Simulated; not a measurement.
# K2Sb2O8, PBE: a self-consistent calculation at fixed positions

Program: an electronic-structure code (development build), plane waves with its own PAW datasets. The cell is a known structure type with other elements put in, then strained and with its atoms displaced. It was generated, and needn't be a real material.

## Input

Lengths are in Å, energies in eV and positions fractional. Keys for the starting density, mixing and convergence are left out.

```yaml
crystal:
  lattice:
    - [-0.003191, 5.093211, 2.0e-05]
    - [5.687834, -0.003567, 0.002198]
    - [-1.659226, 2.54762, -6.056577]
  atoms:
    - { symbol: K, position: [0.757327, 0.746276, 0.498065] }
    - { symbol: K, position: [0.243187, 0.251511, 0.506234] }
    - { symbol: Sb, position: [0.995674, 0.997785, 0.007417] }
    - { symbol: Sb, position: [0.4944, 0.505551, 0.000552] }
    - { symbol: O, position: [0.008978, 0.963424, 0.679047] }
    - { symbol: O, position: [0.193871, 0.535056, 0.302136] }
    - { symbol: O, position: [0.011764, 0.020295, 0.296133] }
    - { symbol: O, position: [0.809091, 0.462214, 0.683192] }
    - { symbol: O, position: [0.349915, 0.183621, 0.874106] }
    - { symbol: O, position: [0.729692, 0.328256, 0.121297] }
    - { symbol: O, position: [0.647436, 0.821247, 0.129081] }
    - { symbol: O, position: [0.260749, 0.683525, 0.879455] }
kpoints:
  mp_grid: { grid: [4, 4, 3], shift: [0.5, 0.5, 0.0] }
magnetization:
  spin_polarized: false
scf:
  occupations: { method: fermi_dirac }
  lower_state_search: "off"
hamiltonian:
  pseudopotentials: { kind: paw }
  xc: pbe
basis:
  ecutwfc: 420
```

## Result

- Free energy: -20571.9556 eV per cell, -1714.3296 eV per atom (its zero depends on the PAW datasets)
- Energy extrapolated to zero smearing: -20571.6630 eV per cell
- Valence electrons: 96
- k-points at the start of the run: 24
- Spin: not polarised

Electrons near each atom are the smooth valence density's integral over a sphere (radii in Å: K 1.40, Sb 1.40, O 0.95). The spheres may overlap, only waves up to 11 Å⁻¹ are summed, and the values aren't ionic charges.

| Atom | Electrons |
|---|---|
| K 1 | 8.08 |
| K 2 | 8.06 |
| Sb 3 | 13.46 |
| Sb 4 | 13.43 |
| O 5 | 5.42 |
| O 6 | 5.49 |
| O 7 | 5.52 |
| O 8 | 5.45 |
| O 9 | 5.57 |
| O 10 | 5.57 |
| O 11 | 5.61 |
| O 12 | 5.62 |

Long-wave Fourier components of the smooth valence density, as its integral over the cell times exp(-iG·r), in electrons:

| h k l | d, Å | Re | Im |
|---|---|---|---|
| 0 0 1 | 6.056 | 17.8 | -1.04 |
| 0 1 0 | 5.486 | -0.36 | 1.17 |
| 0 1 -1 | 4.736 | -1.27 | 0.98 |
| 1 0 0 | 4.695 | 7.68 | -0.92 |
| 1 0 1 | 4.695 | -6.54 | -0.86 |
| 1 -1 1 | 3.765 | 15.7 | 0.41 |
| 1 1 0 | 3.760 | 16.1 | 0.22 |
| 0 1 1 | 3.618 | 1.07 | -0.19 |
| 1 -1 0 | 3.401 | 30.7 | -0.71 |
| 1 1 1 | 3.397 | 30.7 | 0.02 |
| 1 0 -1 | 3.164 | -13.2 | 0.03 |
| 1 0 2 | 3.164 | 13.3 | -0.99 |
| 0 0 2 | 3.028 | 14.8 | -2.74 |
| 1 -1 2 | 3.026 | 21.4 | -1.19 |

This state isn't known to be the ground state.
